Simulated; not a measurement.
# In3Tb3Au3, LDA: a self-consistent calculation at fixed positions

Program: an electronic-structure code (development build), plane waves with its own PAW datasets. The cell is strained, with displaced atoms. It was generated, and needn't be a real material.

## Input

Lengths are in Å, energies in eV and positions fractional. Keys for the starting density, mixing and convergence are left out.

```yaml
crystal:
  lattice:
    - [3.968094, 6.415411, -0.032379]
    - [-3.875793, 6.362121, -0.027476]
    - [-0.002519, -0.017753, 4.126877]
  atoms:
    - { symbol: In, position: [0.244175, 0.753012, 0.997974] }
    - { symbol: In, position: [0.753088, 0.995436, 0.002254] }
    - { symbol: In, position: [0.99525, 0.245578, 0.993623] }
    - { symbol: Tb, position: [0.580348, 0.422397, 0.498648] }
    - { symbol: Tb, position: [0.414916, 0.995672, 0.49472] }
    - { symbol: Tb, position: [0.00977, 0.583026, 0.504583] }
    - { symbol: Au, position: [0.995932, 0.006183, 0.513149] }
    - { symbol: Au, position: [0.327905, 0.328694, 0.001897] }
    - { symbol: Au, position: [0.664208, 0.672675, 0.001981] }
kpoints:
  mp_grid: { grid: [3, 3, 4], shift: [0.0, 0.5, 0.0] }
magnetization:
  spin_polarized: false
scf:
  occupations: { method: fermi_dirac }
  lower_state_search: "off"
hamiltonian:
  pseudopotentials: { kind: paw }
  xc: lda
basis:
  ecutwfc: 420
```

## Result

- Free energy: -84160.4375 eV per cell, -9351.1597 eV per atom (its zero depends on the PAW datasets)
- Energy extrapolated to zero smearing: -84159.1617 eV per cell
- Valence electrons: 153
- k-points at the start of the run: 19
- Spin: not polarised

Electrons near each atom are the smooth valence density's integral over a sphere (radii in Å: In 1.40, Tb 1.40, Au 1.40). The spheres may overlap, only waves up to 11 Å⁻¹ are summed, and the values aren't ionic charges.

| Atom | Electrons |
|---|---|
| In 1 | 11.58 |
| In 2 | 11.60 |
| In 3 | 11.61 |
| Tb 4 | 16.87 |
| Tb 5 | 16.88 |
| Tb 6 | 16.87 |
| Au 7 | 18.03 |
| Au 8 | 17.94 |
| Au 9 | 17.95 |

Long-wave Fourier components of the smooth valence density, as the integral over the cell of the density times exp(-iG·r), in electrons:

| h k l | d, Å | Re | Im |
|---|---|---|---|
| 1 0 0 | 6.726 | -0.07 | -1.11 |
| 0 1 0 | 6.643 | 0.31 | 0.70 |
| 1 1 0 | 6.388 | -0.74 | -0.37 |
| 0 0 1 | 4.127 | 0.56 | 1.03 |
| 1 -1 0 | 3.922 | 16.8 | -4.79 |
| 2 1 0 | 3.765 | 17.4 | 10.5 |
| 1 2 0 | 3.721 | 14.8 | -8.75 |
| 1 0 -1 | 3.526 | -7.73 | -1.72 |
| 0 1 -1 | 3.511 | -7.05 | -0.41 |
| 1 0 1 | 3.509 | -7.60 | 3.18 |
| 0 1 1 | 3.500 | -6.91 | 0.55 |
| 1 1 -1 | 3.481 | -9.60 | -1.29 |
| 1 1 1 | 3.452 | -9.48 | 1.37 |
| 2 0 0 | 3.363 | 16.6 | -0.97 |

This state isn't known to be the ground state. Spin polarisation was switched off, and a magnetic state may lie much lower.
